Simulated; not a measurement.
# F6VHfYb2Ni2Al4, r2SCAN: a self-consistent calculation at fixed positions

Program: an electronic-structure code (development build), plane waves with its own PAW datasets. The cell is a stack of two films. It was generated, and needn't be a real material.

## Input

Lengths are in Å, energies in eV and positions fractional. Keys for the starting density, mixing and convergence are left out.

```yaml
crystal:
  lattice:
    - [4.668888, 0.06318, -0.029305]
    - [2.398549, 4.937294, 0.054492]
    - [-0.069588, 0.161819, 11.711818]
  atoms:
    - { symbol: F, position: [0.794649, 0.84991, 0.403886] }
    - { symbol: F, position: [0.132345, 0.179555, 0.178968] }
    - { symbol: F, position: [0.620931, 0.179252, 0.17043] }
    - { symbol: F, position: [0.29574, 0.865819, 0.402752] }
    - { symbol: F, position: [0.291201, 0.330893, 0.412906] }
    - { symbol: F, position: [0.63131, 0.682496, 0.183614] }
    - { symbol: V, position: [0.814728, 0.349017, 0.064353] }
    - { symbol: Hf, position: [0.472785, 0.031457, 0.291751] }
    - { symbol: Yb, position: [0.308554, 0.482014, 0.914709] }
    - { symbol: Yb, position: [0.45656, 0.199059, 0.672387] }
    - { symbol: Ni, position: [0.566918, 0.956279, 0.918968] }
    - { symbol: Ni, position: [0.162227, 0.778542, 0.654959] }
    - { symbol: Al, position: [0.007375, 0.061205, 0.515713] }
    - { symbol: Al, position: [0.737927, 0.659545, 0.768579] }
    - { symbol: Al, position: [0.728947, 0.661415, 0.573833] }
    - { symbol: Al, position: [0.008673, 0.057057, 0.821151] }
kpoints:
  mp_grid: { grid: [4, 4, 2], shift: [0.0, 0.0, 0.5] }
magnetization:
  spin_polarized: false
scf:
  occupations: { method: methfessel_paxton, width: 0.0607 }
  lower_state_search: standard
hamiltonian:
  pseudopotentials: { kind: paw }
  xc: r2scan
basis:
  ecutwfc: 500
```

## Result

- Free energy: -64977.4379 eV per cell, -4061.0899 eV per atom (its zero depends on the PAW datasets)
- Energy extrapolated to zero smearing: -64977.4384 eV per cell
- Valence electrons: 177
- k-points at the start of the run: 16
- Spin: not polarised

Electrons near each atom are the smooth valence density's integral over a sphere (radii in Å: F 0.96, V 1.40, Hf 1.40, Yb 1.40, Ni 1.38, Al 1.40). The spheres may overlap, only waves up to 11 Å⁻¹ are summed, and the values aren't ionic charges.

| Atom | Electrons |
|---|---|
| F 1 | 6.85 |
| F 2 | 6.87 |
| F 3 | 6.85 |
| F 4 | 6.85 |
| F 5 | 6.72 |
| F 6 | 6.73 |
| V 7 | 12.18 |
| Hf 8 | 24.79 |
| Yb 9 | 22.18 |
| Yb 10 | 22.17 |
| Ni 11 | 17.55 |
| Ni 12 | 17.94 |
| Al 13 | 2.48 |
| Al 14 | 2.32 |
| Al 15 | 2.12 |
| Al 16 | 2.12 |

Long-wave Fourier components of the smooth valence density, as its integral over the cell times exp(-iG·r), in electrons:

| h k l | d, Å | Re | Im |
|---|---|---|---|
| 0 0 1 | 11.708 | 7.89 | 3.15 |
| 0 0 2 | 5.854 | -15.7 | 5.61 |
| 0 1 0 | 4.903 | 28.5 | -14.0 |
| 0 1 1 | 4.569 | -29.3 | -29.0 |
| 0 1 -1 | 4.478 | -13.5 | 5.65 |
| 1 1 0 | 4.259 | -29.8 | 30.3 |
| 1 0 0 | 4.171 | -51.6 | -23.6 |
| 1 1 1 | 4.003 | -32.4 | 14.7 |
| 1 1 -1 | 4.002 | 34.2 | -25.1 |
| 1 0 -1 | 3.959 | -26.8 | 11.5 |
| 0 0 3 | 3.903 | 34.1 | 26.4 |
| 1 0 1 | 3.900 | 13.7 | 18.9 |
| 0 1 2 | 3.812 | -39.7 | 11.7 |
| 0 1 -2 | 3.708 | -11.4 | 1.21 |

This state isn't known to be the ground state.
